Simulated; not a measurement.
# Cl6Ga, PBE: a self-consistent calculation at fixed positions

Program: an electronic-structure code (development build), plane waves with its own PAW datasets. The cell is a crystal's, with a point defect. It was generated, and needn't be a real material.

## Input

Lengths are in Å, energies in eV and positions fractional. Keys for the starting density, mixing and convergence are left out.

```yaml
crystal:
  lattice:
    - [0.012302, 6.621429, -0.005879]
    - [5.783121, -3.299994, 0.01152]
    - [-1.805556, 3.312286, -5.546663]
  atoms:
    - { symbol: Cl, position: [0.731754, 0.004007, 0.000943] }
    - { symbol: Cl, position: [0.267003, 0.998875, 0.994512] }
    - { symbol: Cl, position: [0.297342, 0.175255, 0.553246] }
    - { symbol: Cl, position: [0.688643, 0.825662, 0.437403] }
    - { symbol: Cl, position: [0.17881, 0.540324, 0.18141] }
    - { symbol: Cl, position: [0.825192, 0.428585, 0.794205] }
    - { symbol: Ga, position: [0.356161, 0.915698, 0.228905] }
kpoints:
  mp_grid: { grid: [4, 3, 3], shift: [0.5, 0.0, 0.5] }
magnetization:
  spin_polarized: false
scf:
  occupations: { method: fermi_dirac }
  lower_state_search: "off"
hamiltonian:
  pseudopotentials: { kind: paw }
  xc: pbe
basis:
  ecutwfc: 420
```

## Result

- Free energy: -10260.9742 eV per cell, -1465.8535 eV per atom (its zero depends on the PAW datasets)
- Energy extrapolated to zero smearing: -10260.7407 eV per cell
- Valence electrons: 55
- k-points at the start of the run: 18
- Spin: not polarised

Electrons near each atom are the smooth valence density's integral over a sphere (radii in Å: Cl 1.28, Ga 1.40). The spheres may overlap, only waves up to 11 Å⁻¹ are summed, and the values aren't ionic charges.

| Atom | Electrons |
|---|---|
| Cl 1 | 6.15 |
| Cl 2 | 6.05 |
| Cl 3 | 6.28 |
| Cl 4 | 5.86 |
| Cl 5 | 6.20 |
| Cl 6 | 5.83 |
| Ga 7 | 12.82 |

Long-wave Fourier components of the smooth valence density, as its integral over the cell times exp(-iG·r), in electrons:

| h k l | d, Å | Re | Im |
|---|---|---|---|
| 0 0 1 | 5.541 | 6.09 | -11.0 |
| 0 1 0 | 5.500 | 15.5 | 4.51 |
| 1 0 0 | 5.421 | -6.96 | -9.06 |
| 1 -1 1 | 5.411 | -6.50 | 9.32 |
| 1 0 1 | 4.758 | -10.7 | 5.53 |
| 1 -1 0 | 4.741 | -11.7 | -2.81 |
| 0 1 -1 | 4.706 | -8.24 | 9.82 |
| 0 1 1 | 3.408 | 12.9 | -7.31 |
| 1 -1 2 | 3.353 | 15.0 | 5.94 |
| 1 0 -1 | 3.351 | 13.2 | -7.38 |
| 1 1 0 | 3.339 | -10.7 | -9.65 |
| 1 -2 1 | 3.329 | -8.96 | 8.78 |
| 2 -1 1 | 3.311 | 17.1 | -1.18 |
| 1 0 2 | 2.893 | -8.65 | 6.64 |

This state isn't known to be the ground state.
